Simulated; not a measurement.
# Re2O4, PBE +U: a self-consistent calculation at fixed positions

Program: an electronic-structure code (development build), plane waves with its own PAW datasets. The cell is a known structure type with other elements put in, at an estimated volume. It was generated, and needn't be a real material.

## Input

Lengths are in Å, energies in eV and positions fractional. Keys for the starting density, mixing and convergence are left out.

```yaml
crystal:
  lattice:
    - [4.6261298, 0.0, 0.0]
    - [0.0, 4.6261298, 0.0]
    - [0.0, 0.0, 3.04099418]
  atoms:
    - { symbol: Re, position: [0.0, 0.0, 0.0], spin: 3.0 }
    - { symbol: Re, position: [0.5, 0.5, 0.5], spin: -3.0 }
    - { symbol: O, position: [0.304, 0.304, 0.0] }
    - { symbol: O, position: [0.696, 0.696, 0.0] }
    - { symbol: O, position: [0.804, 0.196, 0.5] }
    - { symbol: O, position: [0.196, 0.804, 0.5] }
kpoints:
  mp_grid: { grid: [4, 4, 6], shift: [0.5, 0.5, 0.5] }
magnetization:
  spin_polarized: true
scf:
  occupations: { method: gaussian, width: 0.0449 }
hamiltonian:
  pseudopotentials: { kind: paw }
  xc: pbe
  hubbard:
    projectors: all-electron-ortho-atomic
    sites: [{ species: Re, l: d, u_eff: 3.45 }]
basis:
  ecutwfc: 420
```

## Result

- Free energy: -23997.3423 eV per cell, -3999.5570 eV per atom (its zero depends on the PAW datasets)
- Energy extrapolated to zero smearing: -23997.3423 eV per cell
- Valence electrons: 54
- k-points at the start of the run: 18
- Spin: collinear
- Total spin moment of the cell: about 0.0 μB

Electrons near each atom are the smooth valence density's integral over a sphere (radii in Å: Re 1.40, O 0.95). The spheres may overlap, only waves up to 11 Å⁻¹ are summed, and the values aren't ionic charges. The spin moments are the program's own, from other spheres that don't overlap.

| Atom | Electrons | Spin moment, μB |
|---|---|---|
| Re 1 | 14.23 | 1.36 |
| Re 2 | 14.23 | -1.36 |
| O 3 | 5.88 | -0.06 |
| O 4 | 5.88 | -0.06 |
| O 5 | 5.88 | 0.06 |
| O 6 | 5.88 | 0.06 |

Long-wave Fourier components of the smooth valence density, as its integral over the cell times exp(-iG·r), in electrons:

| h k l | d, Å | Re | Im |
|---|---|---|---|
| 1 1 0 | 3.271 | 19.5 | 0.00 |
| 1 -1 0 | 3.271 | 19.5 | 0.00 |
| 0 1 1 | 2.541 | 8.16 | 0.00 |
| 0 1 -1 | 2.541 | 8.16 | 0.00 |
| 1 0 1 | 2.541 | 8.16 | 0.00 |
| 1 0 -1 | 2.541 | 8.16 | 0.00 |
| 0 2 0 | 2.313 | 0.60 | 0.00 |
| 2 0 0 | 2.313 | 0.60 | 0.00 |
| 1 1 1 | 2.227 | -12.4 | 0.00 |
| 1 1 -1 | 2.227 | -12.4 | 0.00 |
| 1 -1 1 | 2.227 | 12.4 | 0.00 |
| 1 -1 -1 | 2.227 | 12.4 | 0.00 |
| 1 2 0 | 2.069 | 7.55 | 0.00 |
| 1 -2 0 | 2.069 | -7.55 | 0.00 |

This state isn't known to be the ground state.
